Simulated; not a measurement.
# Ni4Ga2, a composed functional: a self-consistent calculation at fixed positions

Program: an electronic-structure code (development build), plane waves with its own PAW datasets. The cell is a known structure type with other elements put in, then strained and with its atoms displaced. It was generated, and needn't be a real material.

## Input

Lengths are in Å, energies in eV and positions fractional. Keys for the starting density, mixing and convergence are left out.

```yaml
crystal:
  lattice:
    - [-0.062117, 3.266297, 3.425226]
    - [3.230419, -0.004199, 3.367307]
    - [3.227602, 3.205562, -0.001382]
  atoms:
    - { symbol: Ni, position: [0.621032, 0.645874, 0.635058] }
    - { symbol: Ni, position: [0.101984, 0.555922, 0.669035] }
    - { symbol: Ni, position: [0.594451, 0.613219, 0.138297] }
    - { symbol: Ni, position: [0.688852, 0.118992, 0.5977] }
    - { symbol: Ga, position: [0.975923, 0.035274, 0.002952] }
    - { symbol: Ga, position: [0.263672, 0.262448, 0.23798] }
kpoints:
  mp_grid: { grid: [5, 5, 5], shift: [0.0, 0.0, 0.0] }
magnetization:
  spin_polarized: false
scf:
  occupations: { method: tetrahedron }
  lower_state_search: "off"
hamiltonian:
  pseudopotentials: { kind: paw }
  xc: { exchange: rpw86, correlation: pbe }
basis:
  ecutwfc: 420
```

## Result

- Free energy: -31094.2638 eV per cell, -5182.3773 eV per atom (its zero depends on the PAW datasets)
- Valence electrons: 98
- k-points at the start of the run: 63
- Spin: not polarised

Electrons near each atom are the smooth valence density's integral over a sphere (radii in Å: Ni 1.38, Ga 1.40). The spheres may overlap, only waves up to 11 Å⁻¹ are summed, and the values aren't ionic charges.

| Atom | Electrons |
|---|---|
| Ni 1 | 18.19 |
| Ni 2 | 18.15 |
| Ni 3 | 18.18 |
| Ni 4 | 18.12 |
| Ga 5 | 12.21 |
| Ga 6 | 12.10 |

Long-wave Fourier components of the smooth valence density, as its integral over the cell times exp(-iG·r), in electrons:

| h k l | d, Å | Re | Im |
|---|---|---|---|
| 1 0 0 | 3.876 | -7.77 | 15.2 |
| 0 1 0 | 3.788 | -14.5 | 4.29 |
| 0 0 1 | 3.780 | -8.87 | 11.2 |
| 1 1 1 | 3.779 | -4.65 | -16.1 |
| 1 1 0 | 3.396 | -0.40 | -1.81 |
| 0 1 1 | 3.259 | -3.60 | -2.10 |
| 1 0 1 | 3.237 | -3.51 | 1.53 |
| 1 0 -1 | 2.373 | 15.0 | -13.5 |
| 2 1 1 | 2.363 | 14.0 | -6.59 |
| 1 2 1 | 2.331 | 12.2 | 12.5 |
| 0 1 -1 | 2.324 | 12.6 | 3.84 |
| 1 -1 0 | 2.320 | 16.3 | 14.3 |
| 1 1 2 | 2.274 | 15.5 | 0.67 |
| 2 1 0 | 2.055 | 10.4 | 34.9 |

This state isn't known to be the ground state.
